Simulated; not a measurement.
# O6Ba2Sb2, a composed functional: a self-consistent calculation at fixed positions

Program: an electronic-structure code (development build), plane waves with its own PAW datasets. The cell is a known structure type with other elements put in, then strained and with its atoms displaced. It was generated, and needn't be a real material.

## Input

Lengths are in Å, energies in eV and positions fractional. Keys for the starting density, mixing and convergence are left out.

```yaml
crystal:
  lattice:
    - [4.595471, 0.013773, -0.019059]
    - [0.017668, 5.829653, -0.019539]
    - [-2.017538, -0.028369, 6.831294]
  atoms:
    - { symbol: O, position: [0.178806, 0.020022, 0.323414] }
    - { symbol: O, position: [0.806859, 0.507314, 0.688175] }
    - { symbol: O, position: [0.788892, 0.981818, 0.683437] }
    - { symbol: O, position: [0.171639, 0.480171, 0.335219] }
    - { symbol: O, position: [0.657985, 0.239935, 0.10159] }
    - { symbol: O, position: [0.378727, 0.74342, 0.891392] }
    - { symbol: Ba, position: [0.306511, 0.235181, 0.699121] }
    - { symbol: Ba, position: [0.658312, 0.769074, 0.298117] }
    - { symbol: Sb, position: [0.088311, 0.251018, 0.147937] }
    - { symbol: Sb, position: [0.927045, 0.771823, 0.847836] }
kpoints:
  mp_grid: { grid: [4, 3, 3], shift: [0.5, 0.0, 0.5] }
magnetization:
  spin_polarized: false
scf:
  occupations: { method: fermi_dirac }
  lower_state_search: "off"
hamiltonian:
  pseudopotentials: { kind: paw }
  xc: { exchange: { rpbe: 0.89, rpw86: 0.11 }, correlation: pbesol }
basis:
  ecutwfc: 420
```

## Result

- Free energy: -28392.3169 eV per cell, -2839.2317 eV per atom (its zero depends on the PAW datasets)
- Energy extrapolated to zero smearing: -28392.2683 eV per cell
- Valence electrons: 86
- k-points at the start of the run: 18
- Spin: not polarised

Electrons near each atom are the smooth valence density's integral over a sphere (radii in Å: O 0.95, Ba 1.40, Sb 1.40). The spheres may overlap, only waves up to 11 Å⁻¹ are summed, and the values aren't ionic charges.

| Atom | Electrons |
|---|---|
| O 1 | 5.78 |
| O 2 | 5.67 |
| O 3 | 5.89 |
| O 4 | 5.72 |
| O 5 | 5.64 |
| O 6 | 5.58 |
| Ba 7 | 7.37 |
| Ba 8 | 7.35 |
| Sb 9 | 14.07 |
| Sb 10 | 14.17 |

Long-wave Fourier components of the smooth valence density, as its integral over the cell times exp(-iG·r), in electrons:

| h k l | d, Å | Re | Im |
|---|---|---|---|
| 0 0 1 | 6.823 | 9.64 | 0.83 |
| 0 1 0 | 5.830 | 3.18 | -0.69 |
| 0 1 -1 | 4.447 | 16.3 | -0.56 |
| 0 1 1 | 4.418 | -14.6 | 0.43 |
| 1 0 0 | 4.402 | 15.5 | -0.10 |
| 1 0 -1 | 4.305 | 15.9 | 1.30 |
| 1 1 0 | 3.519 | -11.7 | -0.59 |
| 1 -1 0 | 3.506 | 11.5 | 2.85 |
| 1 1 -1 | 3.476 | 18.9 | -0.97 |
| 1 -1 -1 | 3.450 | -16.6 | -0.36 |
| 0 0 2 | 3.411 | -22.5 | 0.99 |
| 1 0 1 | 3.293 | -9.25 | 0.17 |
| 1 0 -2 | 3.174 | -15.9 | -1.56 |
| 0 1 -2 | 2.953 | 26.1 | -0.95 |

This state isn't known to be the ground state.
